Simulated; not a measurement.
# P2Rb4O6, PBE: a self-consistent calculation at fixed positions

Program: an electronic-structure code (development build), plane waves with its own PAW datasets. The cell is a slab in vacuum. It was generated, and needn't be a real material.

## Input

Lengths are in Å, energies in eV and positions fractional. Keys for the starting density, mixing and convergence are left out.

```yaml
crystal:
  lattice:
    - [6.408406, 0.0, 0.0]
    - [0.155591, 7.1836, 0.0]
    - [0.0, 0.0, 21.77318994]
  atoms:
    - { symbol: P, position: [0.13887, 0.37468, 0.60961164] }
    - { symbol: P, position: [0.622075, 0.630225, 0.51893269] }
    - { symbol: Rb, position: [0.62851, 0.144866, 0.52022607] }
    - { symbol: Rb, position: [0.136385, 0.846153, 0.60678835] }
    - { symbol: O, position: [0.633847, 0.425895, 0.55727111] }
    - { symbol: O, position: [0.129554, 0.508251, 0.55346956] }
    - { symbol: Rb, position: [0.12387, 0.478454, 0.43230538] }
    - { symbol: Rb, position: [0.120486, 0.001377, 0.43700157] }
    - { symbol: O, position: [0.390411, 0.229577, 0.39038836] }
    - { symbol: O, position: [0.4203, 0.787933, 0.48217205] }
    - { symbol: O, position: [0.829986, 0.752848, 0.47979751] }
    - { symbol: O, position: [0.84465, 0.225511, 0.39305516] }
kpoints:
  mp_grid: { grid: [3, 3, 1], shift: [0.0, 0.5, 0.0] }
magnetization:
  spin_polarized: false
scf:
  occupations: { method: fermi_dirac }
  lower_state_search: "off"
hamiltonian:
  pseudopotentials: { kind: paw }
  xc: pbe
efield:
  axis: 3
  dipole_correction: true
basis:
  ecutwfc: 420
```

## Result

- Free energy: -17976.0371 eV per cell, -1498.0031 eV per atom (its zero depends on the PAW datasets)
- Energy extrapolated to zero smearing: -17975.7066 eV per cell
- Valence electrons: 82
- k-points at the start of the run: 5
- Spin: not polarised

Electrons near each atom are the smooth valence density's integral over a sphere (radii in Å: P 1.39, Rb 1.40, O 0.95). The spheres may overlap, only waves up to 11 Å⁻¹ are summed, and the values aren't ionic charges.

| Atom | Electrons |
|---|---|
| P 1 | 5.27 |
| P 2 | 5.34 |
| Rb 3 | 7.58 |
| Rb 4 | 7.45 |
| O 5 | 5.65 |
| O 6 | 5.74 |
| Rb 7 | 7.50 |
| Rb 8 | 7.52 |
| O 9 | 5.27 |
| O 10 | 5.47 |
| O 11 | 5.50 |
| O 12 | 5.27 |

Long-wave Fourier components of the smooth valence density, as its integral over the cell times exp(-iG·r), in electrons:

| h k l | d, Å | Re | Im |
|---|---|---|---|
| 0 0 1 | 21.773 | -72.9 | -1.84 |
| 0 0 2 | 10.887 | 49.6 | 3.41 |
| 0 0 3 | 7.258 | -22.1 | -4.05 |
| 0 1 0 | 7.184 | -4.68 | -3.49 |
| 0 1 1 | 6.822 | -2.64 | -2.68 |
| 0 1 -1 | 6.822 | 11.6 | 5.12 |
| 1 0 0 | 6.407 | 6.48 | -7.11 |
| 1 0 1 | 6.146 | -3.10 | 5.19 |
| 1 0 -1 | 6.146 | -5.64 | 4.14 |
| 0 1 2 | 5.996 | 6.13 | 11.3 |
| 0 1 -2 | 5.996 | -13.8 | -2.55 |
| 1 0 2 | 5.522 | -1.50 | 2.03 |
| 1 0 -2 | 5.522 | -0.31 | 0.70 |
| 0 0 4 | 5.443 | 0.34 | 3.08 |

This state isn't known to be the ground state.
